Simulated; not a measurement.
# Cl, r2SCAN: a self-consistent calculation at fixed positions

Program: an electronic-structure code (development build), plane waves with its own PAW datasets. The system is an isolated atom, molecule or cluster in a periodic box.

## Input

Lengths are in Å, energies in eV and positions fractional. Keys for the starting density, mixing and convergence are left out.

```yaml
crystal:
  lattice:
    - [10.796666, 0.0, 0.0]
    - [0.0, 10.533586, 0.0]
    - [0.0, 0.0, 10.82948]
  atoms:
    - { symbol: Cl, position: [0.5, 0.5, 0.5], spin: 1.0 }
kpoints:
  mp_grid: { grid: [1, 1, 1], shift: [0.0, 0.0, 0.0] }
magnetization:
  spin_polarized: true
scf:
  occupations: { method: fermi_dirac }
hamiltonian:
  pseudopotentials: { kind: paw }
  xc: r2scan
basis:
  ecutwfc: 500
```

## Result

- Free energy: -1082.2206 eV per cell, -1082.2206 eV per atom (its zero depends on the PAW datasets)
- Energy extrapolated to zero smearing: -1082.2187 eV per cell
- Valence electrons: 7
- k-points at the start of the run: 1 (the crystal's symmetry wasn't imposed)
- Spin: collinear
- Total spin moment of the cell: about 1.0 μB

Electrons near each atom are the smooth valence density's integral over a sphere (radii in Å: Cl 1.28). The spheres may overlap, only waves up to 11 Å⁻¹ are summed, and the values aren't ionic charges. The spin moments are the program's own, from other spheres that don't overlap.

| Atom | Electrons | Spin moment, μB |
|---|---|---|
| Cl 1 | 5.83 | 1.00 |

Long-wave Fourier components of the smooth valence density, as its integral over the cell times exp(-iG·r), in electrons:

| h k l | d, Å | Re | Im |
|---|---|---|---|
| 0 0 1 | 10.829 | -6.60 | 0.00 |
| 1 0 0 | 10.797 | -6.60 | 0.00 |
| 0 1 0 | 10.534 | -6.60 | 0.00 |
| 1 0 1 | 7.646 | 6.20 | 0.00 |
| 1 0 -1 | 7.646 | 6.26 | 0.00 |
| 0 1 1 | 7.551 | 6.28 | 0.00 |
| 0 1 -1 | 7.551 | 6.18 | 0.00 |
| 1 1 0 | 7.540 | 6.18 | 0.00 |
| 1 -1 0 | 7.540 | 6.27 | 0.00 |
| 1 1 1 | 6.188 | -5.85 | 0.00 |
| 1 1 -1 | 6.188 | -5.82 | 0.00 |
| 1 -1 1 | 6.188 | -5.85 | 0.00 |
| 1 -1 -1 | 6.188 | -6.00 | 0.00 |
| 0 0 2 | 5.415 | 5.55 | 0.00 |

This state isn't known to be the ground state.
